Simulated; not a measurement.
# Pd4Ga4, PBE: a self-consistent calculation at fixed positions

Program: an electronic-structure code (development build), plane waves with its own PAW datasets. The cell is strained, with displaced atoms. It was generated, and needn't be a real material.

## Input

Lengths are in Å, energies in eV and positions fractional. Keys for the starting density, mixing and convergence are left out.

```yaml
crystal:
  lattice:
    - [4.863703, 0.034179, -0.042303]
    - [0.034179, 4.863145, 0.037627]
    - [-0.042303, 0.037627, 4.80906]
  atoms:
    - { symbol: Pd, position: [0.368827, 0.331874, 0.390243] }
    - { symbol: Pd, position: [0.096529, 0.587765, 0.941362] }
    - { symbol: Pd, position: [0.888529, 0.097306, 0.667724] }
    - { symbol: Pd, position: [0.59602, 0.900735, 0.085051] }
    - { symbol: Ga, position: [0.07496, 0.085443, 0.116275] }
    - { symbol: Ga, position: [0.406087, 0.924412, 0.62795] }
    - { symbol: Ga, position: [0.5664, 0.380866, 0.906159] }
    - { symbol: Ga, position: [0.925293, 0.604995, 0.447682] }
kpoints:
  mp_grid: { grid: [4, 4, 4], shift: [0.5, 0.5, 0.0] }
magnetization:
  spin_polarized: false
scf:
  occupations: { method: methfessel_paxton, width: 0.141 }
  lower_state_search: "off"
hamiltonian:
  pseudopotentials: { kind: paw }
  xc: pbe
basis:
  ecutwfc: 420
```

## Result

- Free energy: -43026.8076 eV per cell, -5378.3510 eV per atom (its zero depends on the PAW datasets)
- Energy extrapolated to zero smearing: -43026.8082 eV per cell
- Valence electrons: 124
- k-points at the start of the run: 32
- Spin: not polarised

Electrons near each atom are the smooth valence density's integral over a sphere (radii in Å: Pd 1.40, Ga 1.40). The spheres may overlap, only waves up to 11 Å⁻¹ are summed, and the values aren't ionic charges.

| Atom | Electrons |
|---|---|
| Pd 1 | 17.69 |
| Pd 2 | 17.58 |
| Pd 3 | 17.67 |
| Pd 4 | 17.60 |
| Ga 5 | 12.59 |
| Ga 6 | 12.50 |
| Ga 7 | 12.43 |
| Ga 8 | 12.19 |

Long-wave Fourier components of the smooth valence density, as the integral over the cell of the density times exp(-iG·r), in electrons:

| h k l | d, Å | Re | Im |
|---|---|---|---|
| 1 0 0 | 4.863 | 1.68 | -3.09 |
| 0 1 0 | 4.862 | 6.84 | -6.45 |
| 0 0 1 | 4.808 | 7.27 | 4.41 |
| 1 1 0 | 3.463 | -9.08 | 13.2 |
| 1 0 -1 | 3.450 | 5.78 | -1.74 |
| 0 1 1 | 3.446 | -0.22 | 10.2 |
| 1 -1 0 | 3.414 | -1.66 | 4.02 |
| 0 1 -1 | 3.392 | 0.26 | 3.93 |
| 1 0 1 | 3.389 | -7.55 | 6.06 |
| 1 -1 -1 | 2.815 | -1.40 | 23.6 |
| 1 1 -1 | 2.812 | 3.41 | -15.7 |
| 1 1 1 | 2.808 | 6.61 | 18.1 |
| 1 -1 1 | 2.753 | -6.78 | -7.14 |
| 2 0 0 | 2.431 | 25.4 | 2.50 |

This state isn't known to be the ground state.
